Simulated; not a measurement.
# NiCr2S4, r2SCAN: a self-consistent calculation at fixed positions

Program: an electronic-structure code (development build), plane waves with its own PAW datasets. The cell matches entry 1008079 of the Crystallography Open Database, at 1.027 times its volume per atom.

## Input

Lengths are in Å, energies in eV and positions fractional. Keys for the starting density, mixing and convergence are left out.

```yaml
crystal:
  lattice:
    - [0.0, 3.450455, 0.0]
    - [5.992895, 0.0, 0.0]
    - [-2.893469, 1.725227, -5.618652]
  atoms:
    - { symbol: Ni, position: [0.5, 0.5, 0.0] }
    - { symbol: Cr, position: [0.242, 0.7673, 0.516] }
    - { symbol: Cr, position: [0.758, 0.2327, 0.484] }
    - { symbol: S, position: [0.87, 0.478, 0.26] }
    - { symbol: S, position: [0.13, 0.522, 0.74] }
    - { symbol: S, position: [0.381, 0.942, 0.238] }
    - { symbol: S, position: [0.619, 0.058, 0.762] }
kpoints:
  mp_grid: { grid: [6, 4, 3], shift: [0.0, 0.0, 0.0] }
magnetization:
  spin_polarized: false
scf:
  occupations: { method: fermi_dirac }
  lower_state_search: "off"
hamiltonian:
  pseudopotentials: { kind: paw }
  xc: r2scan
basis:
  ecutwfc: 500
```

## Result

- Free energy: -16236.1808 eV per cell, -2319.4544 eV per atom (its zero depends on the PAW datasets)
- Energy extrapolated to zero smearing: -16235.9955 eV per cell
- Valence electrons: 70
- k-points at the start of the run: 38
- Spin: not polarised

Electrons near each atom are the smooth valence density's integral over a sphere (radii in Å: Ni 1.38, Cr 1.40, S 1.32). The spheres may overlap, only waves up to 11 Å⁻¹ are summed, and the values aren't ionic charges.

| Atom | Electrons |
|---|---|
| Ni 1 | 17.65 |
| Cr 2 | 13.31 |
| Cr 3 | 13.31 |
| S 4 | 5.42 |
| S 5 | 5.42 |
| S 6 | 5.37 |
| S 7 | 5.37 |

Long-wave Fourier components of the smooth valence density, as its integral over the cell times exp(-iG·r), in electrons:

| h k l | d, Å | Re | Im |
|---|---|---|---|
| 0 0 1 | 5.619 | -7.73 | 0.00 |
| 0 1 0 | 5.328 | -14.1 | 0.00 |
| 0 1 -1 | 5.247 | -17.1 | 0.00 |
| 1 0 0 | 3.299 | -13.4 | 0.00 |
| 1 0 1 | 3.299 | -13.4 | 0.00 |
| 0 1 1 | 3.203 | -16.0 | 0.00 |
| 0 1 -2 | 3.150 | -15.6 | 0.00 |
| 0 2 -1 | 2.996 | 27.2 | 0.00 |
| 1 1 0 | 2.990 | 26.9 | 0.00 |
| 1 -1 1 | 2.990 | 26.9 | 0.00 |
| 0 0 2 | 2.809 | 21.5 | 0.00 |
| 0 2 0 | 2.664 | 3.11 | 0.00 |
| 1 1 1 | 2.650 | -11.0 | 0.00 |
| 1 -1 0 | 2.650 | -11.0 | 0.00 |

This state isn't known to be the ground state.
